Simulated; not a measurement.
# K3Tb4O9, a composed functional: a self-consistent calculation at fixed positions

Program: an electronic-structure code (development build), plane waves with its own PAW datasets. The cell is a known structure type with other elements put in, at an estimated volume. It was generated, and needn't be a real material.

## Input

Lengths are in Å, energies in eV and positions fractional. Keys for the starting density, mixing and convergence are left out.

```yaml
crystal:
  lattice:
    - [3.082037, 5.338241, 0.0]
    - [-3.082037, 5.338241, 0.0]
    - [0.0, -3.558828, 8.46809]
  atoms:
    - { symbol: K, position: [0.0, 0.0, 0.0] }
    - { symbol: K, position: [0.1628, 0.1628, 0.4884] }
    - { symbol: K, position: [0.5771, 0.5771, 0.7313] }
    - { symbol: Tb, position: [0.4251, 0.4251, 0.2753] }
    - { symbol: Tb, position: [0.8658, 0.8658, 0.5974] }
    - { symbol: Tb, position: [0.7382, 0.7382, 0.2146] }
    - { symbol: Tb, position: [0.3015, 0.3015, 0.9045] }
    - { symbol: O, position: [0.142, 0.019, 0.744] }
    - { symbol: O, position: [0.583, 0.142, 0.744] }
    - { symbol: O, position: [0.019, 0.583, 0.744] }
    - { symbol: O, position: [0.125, 0.573, 0.411] }
    - { symbol: O, position: [0.713, 0.125, 0.411] }
    - { symbol: O, position: [0.573, 0.713, 0.411] }
    - { symbol: O, position: [0.038, 0.435, 0.084] }
    - { symbol: O, position: [0.611, 0.038, 0.084] }
    - { symbol: O, position: [0.435, 0.611, 0.084] }
kpoints:
  mp_grid: { grid: [4, 4, 2], shift: [0.0, 0.0, 0.0] }
magnetization:
  spin_polarized: false
scf:
  occupations: { method: fermi_dirac }
hamiltonian:
  pseudopotentials: { kind: paw }
  xc: { exchange: r2scan, correlation: pbesol }
basis:
  ecutwfc: 500
```

## Result

- Free energy: -49635.8263 eV per cell, -3102.2391 eV per atom (its zero depends on the PAW datasets)
- Energy extrapolated to zero smearing: -49635.5764 eV per cell
- Valence electrons: 157
- k-points at the start of the run: 20
- Spin: not polarised

Electrons near each atom are the smooth valence density's integral over a sphere (radii in Å: K 1.40, Tb 1.40, O 0.95). The spheres may overlap, only waves up to 11 Å⁻¹ are summed, and the values aren't ionic charges.

| Atom | Electrons |
|---|---|
| K 1 | 7.90 |
| K 2 | 7.88 |
| K 3 | 7.85 |
| Tb 4 | 16.85 |
| Tb 5 | 16.87 |
| Tb 6 | 16.85 |
| Tb 7 | 16.77 |
| O 8 | 5.62 |
| O 9 | 5.62 |
| O 10 | 5.62 |
| O 11 | 5.64 |
| O 12 | 5.64 |
| O 13 | 5.64 |
| O 14 | 5.66 |
| O 15 | 5.66 |
| O 16 | 5.66 |

Long-wave Fourier components of the smooth valence density, as its integral over the cell times exp(-iG·r), in electrons:

| h k l | d, Å | Re | Im |
|---|---|---|---|
| 0 0 1 | 8.468 | -0.12 | -7.37 |
| 1 0 0 | 5.224 | -7.16 | 4.33 |
| 1 1 -1 | 5.224 | -7.16 | -4.33 |
| 0 1 0 | 5.224 | -7.16 | 4.33 |
| 1 0 -1 | 4.921 | -18.1 | -32.9 |
| 1 1 0 | 4.921 | -18.1 | 32.9 |
| 0 1 -1 | 4.921 | -18.1 | -32.9 |
| 0 0 2 | 4.234 | -10.7 | -3.12 |
| 0 1 1 | 4.087 | 2.35 | 4.11 |
| 1 0 1 | 4.087 | 2.35 | 4.11 |
| 1 1 -2 | 4.087 | 2.35 | -4.11 |
| 1 1 1 | 3.680 | -5.21 | -1.22 |
| 1 0 -2 | 3.680 | -5.21 | 1.22 |
| 0 1 -2 | 3.680 | -5.21 | 1.22 |

This state isn't known to be the ground state.
